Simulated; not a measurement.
# Os2, PBE: a self-consistent calculation at fixed positions

Program: an electronic-structure code (development build), plane waves with its own PAW datasets. The system is an isolated atom, molecule or cluster in a periodic box.

## Input

Lengths are in Å, energies in eV and positions fractional. Keys for the starting density, mixing and convergence are left out.

```yaml
crystal:
  lattice:
    - [13.177708, 0.0, 0.0]
    - [0.0, 11.438161, 0.0]
    - [0.0, 0.0, 11.570633]
  atoms:
    - { symbol: Os, position: [0.29145, 0.783634, 0.829984] }
    - { symbol: Os, position: [0.079688, 0.820373, 0.987865] }
kpoints:
  mp_grid: { grid: [1, 1, 1], shift: [0.0, 0.0, 0.0] }
magnetization:
  spin_polarized: false
scf:
  occupations: { method: methfessel_paxton, width: 0.0433 }
  lower_state_search: "off"
hamiltonian:
  pseudopotentials: { kind: paw }
  xc: pbe
basis:
  ecutwfc: 420
```

## Result

- Free energy: -22749.8797 eV per cell, -11374.9398 eV per atom (its zero depends on the PAW datasets)
- Energy extrapolated to zero smearing: -22749.8729 eV per cell
- Valence electrons: 32
- k-points at the start of the run: 1
- Spin: not polarised

Electrons near each atom are the smooth valence density's integral over a sphere (radii in Å: Os 1.40). The spheres may overlap, only waves up to 11 Å⁻¹ are summed, and the values aren't ionic charges.

| Atom | Electrons |
|---|---|
| Os 1 | 14.07 |
| Os 2 | 14.07 |

Long-wave Fourier components of the smooth valence density, as its integral over the cell times exp(-iG·r), in electrons:

| h k l | d, Å | Re | Im |
|---|---|---|---|
| 1 0 0 | 13.178 | 9.63 | -22.5 |
| 0 0 1 | 11.571 | 22.7 | 14.6 |
| 0 1 0 | 11.438 | 9.72 | 28.7 |
| 1 0 1 | 8.695 | 24.1 | -16.2 |
| 1 0 -1 | 8.695 | -2.02 | -11.9 |
| 1 1 0 | 8.638 | 25.1 | 1.97 |
| 1 -1 0 | 8.638 | -15.7 | -14.1 |
| 0 1 1 | 8.134 | -5.83 | 23.3 |
| 0 1 -1 | 8.134 | 21.2 | 16.9 |
| 1 1 1 | 6.922 | 22.4 | 17.0 |
| 1 1 -1 | 6.922 | 12.7 | -6.83 |
| 1 -1 1 | 6.922 | -7.13 | -26.1 |
| 1 -1 -1 | 6.922 | -8.41 | -1.35 |
| 2 0 0 | 6.589 | -4.81 | -5.05 |

This state isn't known to be the ground state.
